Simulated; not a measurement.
# PdRb2Cl6, a composed functional: a self-consistent calculation at fixed positions

Program: an electronic-structure code (development build), plane waves with its own PAW datasets. The cell is a slab in vacuum. It was generated, and needn't be a real material.

## Input

Lengths are in Å, energies in eV and positions fractional. Keys for the starting density, mixing and convergence are left out.

```yaml
crystal:
  lattice:
    - [6.869607, 0.0, 0.0]
    - [-3.429749, -5.945379, 0.0]
    - [0.0, 0.0, 15.690458]
  atoms:
    - { symbol: Pd, position: [0.174112, 0.834695, 0.17646] }
    - { symbol: Rb, position: [0.507246, 0.498723, 0.264419] }
    - { symbol: Rb, position: [0.810709, 0.138735, 0.095678] }
    - { symbol: Cl, position: [0.316649, 0.150293, 0.096611] }
    - { symbol: Cl, position: [0.467597, 0.992721, 0.255263] }
    - { symbol: Cl, position: [0.000169, 0.457937, 0.262986] }
    - { symbol: Cl, position: [0.84912, 0.683366, 0.087948] }
    - { symbol: Cl, position: [0.997363, 0.004528, 0.259509] }
    - { symbol: Cl, position: [0.355535, 0.668552, 0.094361] }
kpoints:
  mp_grid: { grid: [3, 3, 1], shift: [0.5, 0.0, 0.0] }
magnetization:
  spin_polarized: false
scf:
  occupations: { method: fermi_dirac }
  lower_state_search: "off"
hamiltonian:
  pseudopotentials: { kind: paw }
  xc:
    exchange: { pbe: { weight: 1.0, kappa: 1.264, mu: 0.1774 } }
    correlation: lyp
basis:
  ecutwfc: 420
```

## Result

- Free energy: -19883.8654 eV per cell, -2209.3184 eV per atom (its zero depends on the PAW datasets)
- Energy extrapolated to zero smearing: -19883.8614 eV per cell
- Valence electrons: 78
- k-points at the start of the run: 5
- Spin: not polarised

Electrons near each atom are the smooth valence density's integral over a sphere (radii in Å: Pd 1.40, Rb 1.40, Cl 1.28). The spheres may overlap, only waves up to 11 Å⁻¹ are summed, and the values aren't ionic charges.

| Atom | Electrons |
|---|---|
| Pd 1 | 17.44 |
| Rb 2 | 7.45 |
| Rb 3 | 7.46 |
| Cl 4 | 6.21 |
| Cl 5 | 6.34 |
| Cl 6 | 6.12 |
| Cl 7 | 6.19 |
| Cl 8 | 6.15 |
| Cl 9 | 6.15 |

Long-wave Fourier components of the smooth valence density, as its integral over the cell times exp(-iG·r), in electrons:

| h k l | d, Å | Re | Im |
|---|---|---|---|
| 0 0 1 | 15.691 | 30.1 | -61.1 |
| 0 0 2 | 7.845 | -26.4 | -34.4 |
| 1 0 0 | 5.950 | 6.39 | -13.5 |
| 1 -1 0 | 5.946 | -6.72 | -11.4 |
| 0 1 0 | 5.945 | 9.73 | 12.5 |
| 1 0 1 | 5.564 | -9.32 | -10.3 |
| 1 0 -1 | 5.564 | 15.7 | 0.40 |
| 1 -1 1 | 5.560 | -13.8 | 1.11 |
| 1 -1 -1 | 5.560 | 6.68 | -10.9 |
| 0 1 1 | 5.560 | 16.4 | -1.12 |
| 0 1 -1 | 5.560 | -4.36 | 14.4 |
| 0 0 3 | 5.230 | -14.8 | 2.76 |
| 1 0 2 | 4.741 | -12.3 | 4.13 |
| 1 0 -2 | 4.741 | 6.46 | 14.4 |

This state isn't known to be the ground state.
